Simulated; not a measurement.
# Al2B2O6, a composed functional: a self-consistent calculation at fixed positions

Program: an electronic-structure code (development build), plane waves with its own PAW datasets. The cell matches entry 9011181 of the Crystallography Open Database, at 1.042 times its volume per atom.

## Input

Lengths are in Å, energies in eV and positions fractional. Keys for the starting density, mixing and convergence are left out.

```yaml
crystal:
  lattice:
    - [4.524854, 0.0, 0.0]
    - [-2.262427, 3.918644, 0.0]
    - [-2.262427, 1.306215, 4.644336]
  atoms:
    - { symbol: Al, position: [0.0, 0.0, 0.0] }
    - { symbol: Al, position: [0.5, 0.5, 0.5] }
    - { symbol: B, position: [0.25, 0.75, 0.75] }
    - { symbol: B, position: [0.75, 0.25, 0.25] }
    - { symbol: O, position: [0.94095, 0.75, 0.75] }
    - { symbol: O, position: [0.25, 0.44095, 0.75] }
    - { symbol: O, position: [0.55905, 0.05905, 0.75] }
    - { symbol: O, position: [0.05905, 0.25, 0.25] }
    - { symbol: O, position: [0.75, 0.55905, 0.25] }
    - { symbol: O, position: [0.44095, 0.94095, 0.25] }
kpoints:
  mp_grid: { grid: [5, 5, 4], shift: [0.5, 0.5, 0.0] }
magnetization:
  spin_polarized: false
scf:
  occupations: { method: methfessel_paxton, width: 0.0735 }
  lower_state_search: "off"
hamiltonian:
  pseudopotentials: { kind: paw }
  xc: { exchange: r2scan, correlation: pbesol }
basis:
  ecutwfc: 500
```

## Result

- Free energy: -4833.4180 eV per cell, -483.3418 eV per atom (its zero depends on the PAW datasets)
- Energy extrapolated to zero smearing: -4833.4180 eV per cell
- Valence electrons: 48
- k-points at the start of the run: 33
- Spin: not polarised

Electrons near each atom are the smooth valence density's integral over a sphere (radii in Å: Al 1.40, B 1.15, O 0.95). The spheres may overlap, only waves up to 11 Å⁻¹ are summed, and the values aren't ionic charges.

| Atom | Electrons |
|---|---|
| Al 1 | 3.26 |
| Al 2 | 3.26 |
| B 3 | 5.03 |
| B 4 | 5.03 |
| O 5 | 6.00 |
| O 6 | 6.00 |
| O 7 | 6.00 |
| O 8 | 6.00 |
| O 9 | 6.00 |
| O 10 | 6.00 |

Long-wave Fourier components of the smooth valence density, as its integral over the cell times exp(-iG·r), in electrons:

| h k l | d, Å | Re | Im |
|---|---|---|---|
| 0 1 1 | 3.415 | -4.09 | 0.00 |
| 1 0 -1 | 3.415 | -4.09 | 0.00 |
| 1 -1 0 | 3.415 | -4.09 | 0.00 |
| 0 1 -1 | 2.603 | 4.31 | 0.00 |
| 1 0 1 | 2.603 | 4.31 | 0.00 |
| 1 -1 -2 | 2.603 | 4.31 | 0.00 |
| 0 0 2 | 2.322 | -23.7 | 0.00 |
| 1 1 0 | 2.262 | -9.35 | 0.00 |
| 1 -2 -1 | 2.262 | -9.35 | 0.00 |
| 2 -1 -1 | 2.262 | -9.35 | 0.00 |
| 1 1 1 | 2.034 | -16.1 | 0.00 |
| 1 -2 -2 | 2.034 | 16.1 | 0.00 |
| 2 -1 0 | 2.034 | 16.1 | 0.00 |
| 2 -1 -2 | 2.034 | -16.1 | 0.00 |

This state isn't known to be the ground state.
